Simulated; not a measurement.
# VI4O2, a composed functional: a self-consistent calculation at fixed positions

Program: an electronic-structure code (development build), plane waves with its own PAW datasets. The system is an isolated atom, molecule or cluster in a periodic box.

## Input

Lengths are in Å, energies in eV and positions fractional. Keys for the starting density, mixing and convergence are left out.

```yaml
crystal:
  lattice:
    - [12.788527, 0.0, 0.0]
    - [0.0, 12.788527, 0.0]
    - [0.0, 0.0, 12.788527]
  atoms:
    - { symbol: V, position: [0.5, 0.5, 0.5] }
    - { symbol: I, position: [0.708268002, 0.5, 0.5] }
    - { symbol: I, position: [0.5, 0.708268002, 0.5] }
    - { symbol: I, position: [0.291731998, 0.5, 0.5] }
    - { symbol: I, position: [0.5, 0.291731998, 0.5] }
    - { symbol: O, position: [0.5, 0.5, 0.659215677] }
    - { symbol: O, position: [0.5, 0.5, 0.340784323] }
kpoints:
  mp_grid: { grid: [1, 1, 1], shift: [0.0, 0.0, 0.0] }
magnetization:
  spin_polarized: false
scf:
  occupations: { method: cold, width: 0.0265 }
  lower_state_search: "off"
hamiltonian:
  pseudopotentials: { kind: paw }
  xc:
    exchange: { pbe: { weight: 1.0, kappa: 0.467, mu: 0.1489 } }
    correlation: lda
basis:
  ecutwfc: 420
```

## Result

- Free energy: -34048.6729 eV per cell, -4864.0961 eV per atom (its zero depends on the PAW datasets)
- Energy extrapolated to zero smearing: -34048.6645 eV per cell
- Valence electrons: 93
- k-points at the start of the run: 1
- Spin: not polarised

Electrons near each atom are the smooth valence density's integral over a sphere (radii in Å: V 1.40, I 1.40, O 0.95). The spheres may overlap, only waves up to 11 Å⁻¹ are summed, and the values aren't ionic charges.

| Atom | Electrons |
|---|---|
| V 1 | 12.17 |
| I 2 | 14.99 |
| I 3 | 14.99 |
| I 4 | 14.99 |
| I 5 | 14.99 |
| O 6 | 5.31 |
| O 7 | 5.31 |

Long-wave Fourier components of the smooth valence density, as its integral over the cell times exp(-iG·r), in electrons:

| h k l | d, Å | Re | Im |
|---|---|---|---|
| 0 0 1 | 12.789 | -84.3 | 0.00 |
| 0 1 0 | 12.789 | -65.9 | 0.00 |
| 1 0 0 | 12.789 | -65.9 | 0.00 |
| 0 1 1 | 9.043 | 58.3 | 0.00 |
| 0 1 -1 | 9.043 | 58.3 | 0.00 |
| 1 0 1 | 9.043 | 58.3 | 0.00 |
| 1 0 -1 | 9.043 | 58.3 | 0.00 |
| 1 1 0 | 9.043 | 40.5 | 0.00 |
| 1 -1 0 | 9.043 | 40.5 | 0.00 |
| 1 1 1 | 7.383 | -33.9 | 0.00 |
| 1 1 -1 | 7.383 | -33.9 | 0.00 |
| 1 -1 1 | 7.383 | -33.9 | 0.00 |
| 1 -1 -1 | 7.383 | -33.9 | 0.00 |
| 0 0 2 | 6.394 | 65.6 | 0.00 |

This state isn't known to be the ground state.
